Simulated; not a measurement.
# Cu4Ge2, a composed functional: a self-consistent calculation at fixed positions

Program: an electronic-structure code (development build), plane waves with its own PAW datasets. The cell is a known structure type with other elements put in, at an estimated volume. It was generated, and needn't be a real material.

## Input

Lengths are in Å, energies in eV and positions fractional. Keys for the starting density, mixing and convergence are left out.

```yaml
crystal:
  lattice:
    - [0.0, 4.02214, 0.0]
    - [3.156912, -2.01107, 3.41804]
    - [3.156912, 2.01107, -3.41804]
  atoms:
    - { symbol: Cu, position: [0.337, 0.277, 0.103] }
    - { symbol: Cu, position: [0.337, 0.897, 0.723] }
    - { symbol: Cu, position: [0.663, 0.103, 0.277] }
    - { symbol: Cu, position: [0.663, 0.723, 0.897] }
    - { symbol: Ge, position: [0.953, 0.703, 0.297] }
    - { symbol: Ge, position: [0.047, 0.297, 0.703] }
kpoints:
  mp_grid: { grid: [5, 4, 4], shift: [0.5, 0.5, 0.5] }
magnetization:
  spin_polarized: false
scf:
  occupations: { method: fermi_dirac }
  lower_state_search: "off"
hamiltonian:
  pseudopotentials: { kind: paw }
  xc: { exchange: { b88: 0.42, rpbe: 0.58 }, correlation: pbe }
basis:
  ecutwfc: 420
```

## Result

- Free energy: -35130.9695 eV per cell, -5855.1616 eV per atom (its zero depends on the PAW datasets)
- Energy extrapolated to zero smearing: -35130.9329 eV per cell
- Valence electrons: 104
- k-points at the start of the run: 26
- Spin: not polarised

Electrons near each atom are the smooth valence density's integral over a sphere (radii in Å: Cu 1.40, Ge 1.40). The spheres may overlap, only waves up to 11 Å⁻¹ are summed, and the values aren't ionic charges.

| Atom | Electrons |
|---|---|
| Cu 1 | 18.66 |
| Cu 2 | 18.66 |
| Cu 3 | 18.66 |
| Cu 4 | 18.66 |
| Ge 5 | 12.66 |
| Ge 6 | 12.66 |

Long-wave Fourier components of the smooth valence density, as its integral over the cell times exp(-iG·r), in electrons:

| h k l | d, Å | Re | Im |
|---|---|---|---|
| 0 0 1 | 4.638 | 14.3 | 0.00 |
| 0 1 0 | 4.638 | 14.3 | 0.00 |
| 1 0 0 | 3.467 | -12.3 | 0.00 |
| 1 -1 1 | 3.467 | 12.3 | 0.00 |
| 0 1 -1 | 3.418 | 11.1 | 0.00 |
| 0 1 1 | 3.157 | -23.6 | 0.00 |
| 1 0 -1 | 2.408 | -26.2 | 0.00 |
| 1 1 0 | 2.408 | -26.2 | 0.00 |
| 1 -2 1 | 2.408 | 26.2 | 0.00 |
| 1 -1 2 | 2.408 | 26.2 | 0.00 |
| 1 0 2 | 2.334 | -34.9 | 0.00 |
| 1 1 1 | 2.334 | 34.9 | 0.00 |
| 1 -2 0 | 2.334 | -34.9 | 0.00 |
| 1 -1 -1 | 2.334 | 34.9 | 0.00 |

This state isn't known to be the ground state.
